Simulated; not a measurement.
# Pd4O8Ag8, PBE: a self-consistent calculation at fixed positions

Program: an electronic-structure code (development build), plane waves with its own PAW datasets. The cell is a slab in vacuum. It was generated, and needn't be a real material.

## Input

Lengths are in Å, energies in eV and positions fractional. Keys for the starting density, mixing and convergence are left out.

```yaml
crystal:
  lattice:
    - [3.093755, 0.0, 0.0]
    - [0.10066, 4.538138, 0.0]
    - [0.0, 0.0, 31.59688]
  atoms:
    - { symbol: Pd, position: [0.162245, 0.189548, 0.068696] }
    - { symbol: Pd, position: [0.677266, 0.698071, 0.231241] }
    - { symbol: Pd, position: [0.294023, 0.12245, 0.377796] }
    - { symbol: Pd, position: [0.666017, 0.566735, 0.539201] }
    - { symbol: O, position: [0.795369, 0.185511, 0.120535] }
    - { symbol: O, position: [0.24613, 0.665851, 0.270924] }
    - { symbol: O, position: [0.618462, 0.107469, 0.425938] }
    - { symbol: O, position: [0.144493, 0.580025, 0.577125] }
    - { symbol: O, position: [0.68957, 0.28366, 0.03249] }
    - { symbol: O, position: [0.160966, 0.711077, 0.192089] }
    - { symbol: O, position: [0.663464, 0.141557, 0.341429] }
    - { symbol: O, position: [0.144712, 0.605188, 0.50452] }
    - { symbol: Ag, position: [0.760554, 0.668329, 0.122627] }
    - { symbol: Ag, position: [0.15166, 0.17246, 0.275114] }
    - { symbol: Ag, position: [0.562107, 0.630701, 0.42421] }
    - { symbol: Ag, position: [0.112243, 0.042757, 0.581376] }
    - { symbol: Ag, position: [0.703859, 0.669952, 0.028757] }
    - { symbol: Ag, position: [0.196583, 0.179347, 0.184853] }
    - { symbol: Ag, position: [0.616356, 0.667074, 0.344917] }
    - { symbol: Ag, position: [0.194774, 0.104047, 0.491828] }
kpoints:
  mp_grid: { grid: [6, 4, 1], shift: [0.5, 0.5, 0.0] }
magnetization:
  spin_polarized: false
scf:
  occupations: { method: fermi_dirac }
  lower_state_search: "off"
hamiltonian:
  pseudopotentials: { kind: paw }
  xc: pbe
basis:
  ecutwfc: 420
```

## Result

- Free energy: -93131.6777 eV per cell, -4656.5839 eV per atom (its zero depends on the PAW datasets)
- Energy extrapolated to zero smearing: -93131.6262 eV per cell
- Valence electrons: 272
- k-points at the start of the run: 12
- Spin: not polarised

Electrons near each atom are the smooth valence density's integral over a sphere (radii in Å: Pd 1.40, O 0.95, Ag 1.40). The spheres may overlap, only waves up to 11 Å⁻¹ are summed, and the values aren't ionic charges.

| Atom | Electrons |
|---|---|
| Pd 1 | 17.60 |
| Pd 2 | 17.91 |
| Pd 3 | 18.61 |
| Pd 4 | 18.12 |
| O 5 | 5.55 |
| O 6 | 5.66 |
| O 7 | 5.65 |
| O 8 | 5.67 |
| O 9 | 5.80 |
| O 10 | 5.65 |
| O 11 | 5.91 |
| O 12 | 5.72 |
| Ag 13 | 17.95 |
| Ag 14 | 17.97 |
| Ag 15 | 18.07 |
| Ag 16 | 17.98 |
| Ag 17 | 18.49 |
| Ag 18 | 18.00 |
| Ag 19 | 18.17 |
| Ag 20 | 17.96 |

Long-wave Fourier components of the smooth valence density, as its integral over the cell times exp(-iG·r), in electrons:

| h k l | d, Å | Re | Im |
|---|---|---|---|
| 0 0 1 | 31.597 | -46.3 | -124 |
| 0 0 2 | 15.798 | 36.3 | -28.6 |
| 0 0 3 | 10.532 | -15.3 | -8.77 |
| 0 0 4 | 7.899 | 6.20 | -41.7 |
| 0 0 5 | 6.319 | 16.5 | 3.78 |
| 0 0 6 | 5.266 | -17.0 | -44.7 |
| 0 1 0 | 4.538 | 1.39 | 4.85 |
| 0 0 7 | 4.514 | -0.23 | 1.24 |
| 0 1 1 | 4.492 | -8.52 | -2.79 |
| 0 1 -1 | 4.492 | -11.8 | -0.66 |
| 0 1 2 | 4.362 | -10.3 | 2.58 |
| 0 1 -2 | 4.362 | -5.94 | -2.98 |
| 0 1 3 | 4.168 | -4.26 | 4.12 |
| 0 1 -3 | 4.168 | 7.54 | -3.53 |

This state isn't known to be the ground state.
